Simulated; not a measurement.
# N6La3V2, PBE: a self-consistent calculation at fixed positions

Program: an electronic-structure code (development build), plane waves with its own PAW datasets. The cell is strained, with displaced atoms. It was generated, and needn't be a real material.

## Input

Lengths are in Å, energies in eV and positions fractional. Keys for the starting density, mixing and convergence are left out.

```yaml
crystal:
  lattice:
    - [0.016301, 3.973716, 0.009124]
    - [4.001083, 0.016301, 0.00255]
    - [2.002093, 1.971392, -10.322124]
  atoms:
    - { symbol: "N", position: [0.924145, 0.38667, 0.186004] }
    - { symbol: "N", position: [0.423936, 0.879247, 0.1747] }
    - { symbol: "N", position: [0.124117, 0.540685, 0.834493] }
    - { symbol: "N", position: [0.605813, 0.084401, 0.82075] }
    - { symbol: La, position: [0.02023, 0.007479, 0.006213] }
    - { symbol: V, position: [0.388905, 0.367535, 0.204923] }
    - { symbol: V, position: [0.613175, 0.596753, 0.798403] }
    - { symbol: "N", position: [0.30808, 0.281317, 0.388616] }
    - { symbol: "N", position: [0.684761, 0.710131, 0.59694] }
    - { symbol: La, position: [0.832171, 0.823559, 0.366966] }
    - { symbol: La, position: [0.162617, 0.157318, 0.644325] }
kpoints:
  mp_grid: { grid: [5, 5, 2], shift: [0.5, 0.5, 0.0] }
magnetization:
  spin_polarized: false
scf:
  occupations: { method: fermi_dirac }
  lower_state_search: "off"
hamiltonian:
  pseudopotentials: { kind: paw }
  xc: pbe
basis:
  ecutwfc: 420
```

## Result

- Free energy: -26892.2004 eV per cell, -2444.7455 eV per atom (its zero depends on the PAW datasets)
- Energy extrapolated to zero smearing: -26892.1475 eV per cell
- Valence electrons: 89
- k-points at the start of the run: 26
- Spin: not polarised

Electrons near each atom are the smooth valence density's integral over a sphere (radii in Å: N 1.02, La 1.40, V 1.40). The spheres may overlap, only waves up to 11 Å⁻¹ are summed, and the values aren't ionic charges.

| Atom | Electrons |
|---|---|
| N 1 | 4.85 |
| N 2 | 4.81 |
| N 3 | 4.82 |
| N 4 | 4.82 |
| La 5 | 8.23 |
| V 6 | 13.07 |
| V 7 | 12.81 |
| N 8 | 4.75 |
| N 9 | 4.71 |
| La 10 | 8.25 |
| La 11 | 8.20 |

Long-wave Fourier components of the smooth valence density, as its integral over the cell times exp(-iG·r), in electrons:

| h k l | d, Å | Re | Im |
|---|---|---|---|
| 0 0 1 | 10.328 | 5.28 | -0.59 |
| 0 0 2 | 5.164 | -21.7 | 0.71 |
| 0 1 0 | 3.929 | -5.07 | -2.47 |
| 0 1 1 | 3.927 | -9.23 | -2.50 |
| 1 0 0 | 3.905 | -6.39 | -0.96 |
| 1 0 1 | 3.899 | -8.64 | -1.99 |
| 0 1 -1 | 3.461 | 7.29 | -0.27 |
| 0 1 2 | 3.458 | 8.14 | 0.82 |
| 1 0 -1 | 3.448 | 8.67 | -1.07 |
| 0 0 3 | 3.443 | -12.4 | 0.48 |
| 1 0 2 | 3.435 | 7.16 | 0.04 |
| 0 1 -2 | 2.876 | 17.7 | 4.98 |
| 0 1 3 | 2.872 | 19.9 | -1.44 |
| 1 0 -2 | 2.870 | 18.4 | 0.40 |

This state isn't known to be the ground state.
